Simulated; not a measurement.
# Cu2P2, PBE +U: a self-consistent calculation at fixed positions

Program: an electronic-structure code (development build), plane waves with its own PAW datasets. The cell is a known structure type with other elements put in, at an estimated volume. It was generated, and needn't be a real material.

## Input

Lengths are in Å, energies in eV and positions fractional. Keys for the starting density, mixing and convergence are left out.

```yaml
crystal:
  lattice:
    - [4.94035765, 2.47017883, 2.47017883]
    - [2.47017883, 4.94035765, 2.47017883]
    - [2.47017883, 2.47017883, 4.94035765]
  atoms:
    - { symbol: Cu, position: [0.0, 0.0, 0.0], spin: 2.0 }
    - { symbol: Cu, position: [0.5, 0.5, 0.5], spin: 2.0 }
    - { symbol: P, position: [0.25, 0.25, 0.25] }
    - { symbol: P, position: [0.75, 0.75, 0.75] }
kpoints:
  mp_grid: { grid: [6, 6, 6], shift: [0.0, 0.0, 0.0] }
magnetization:
  spin_polarized: true
scf:
  occupations: { method: gaussian, width: 0.0976 }
hamiltonian:
  pseudopotentials: { kind: paw }
  xc: pbe
  hubbard:
    projectors: all-electron-ortho-atomic
    sites: [{ species: Cu, l: d, u_eff: 4.07 }]
basis:
  ecutwfc: 420
```

## Result

- Free energy: -14759.5385 eV per cell, -3689.8846 eV per atom (its zero depends on the PAW datasets)
- Energy extrapolated to zero smearing: -14759.5345 eV per cell
- Valence electrons: 48
- k-points at the start of the run: 32
- Spin: collinear, with every site's spin moment under 0.01 μB

Electrons near each atom are the smooth valence density's integral over a sphere (radii in Å: Cu 1.40, P 1.39). The spheres may overlap, only waves up to 11 Å⁻¹ are summed, and the values aren't ionic charges.

| Atom | Electrons |
|---|---|
| Cu 1 | 18.61 |
| Cu 2 | 18.61 |
| P 3 | 4.49 |
| P 4 | 4.49 |

Long-wave Fourier components of the smooth valence density, as its integral over the cell times exp(-iG·r), in electrons:

| h k l | d, Å | Re | Im |
|---|---|---|---|
| 2 2 2 | 2.852 | 25.4 | 0.00 |
| 0 1 1 | 2.852 | 25.4 | 0.00 |
| 1 0 1 | 2.852 | 25.4 | 0.00 |
| 1 1 0 | 2.852 | 25.4 | 0.00 |
| 1 1 2 | 2.470 | 28.2 | 0.00 |
| 2 1 1 | 2.470 | 28.2 | 0.00 |
| 1 2 1 | 2.470 | 28.2 | 0.00 |
| 3 2 3 | 1.747 | 20.3 | 0.00 |
| 3 3 2 | 1.747 | 20.3 | 0.00 |
| 2 3 3 | 1.747 | 20.3 | 0.00 |
| 1 0 -1 | 1.747 | 20.3 | 0.00 |
| 0 1 -1 | 1.747 | 20.3 | 0.00 |
| 1 -1 0 | 1.747 | 20.3 | 0.00 |
| 3 3 4 | 1.490 | 17.4 | 0.00 |

This state isn't known to be the ground state.
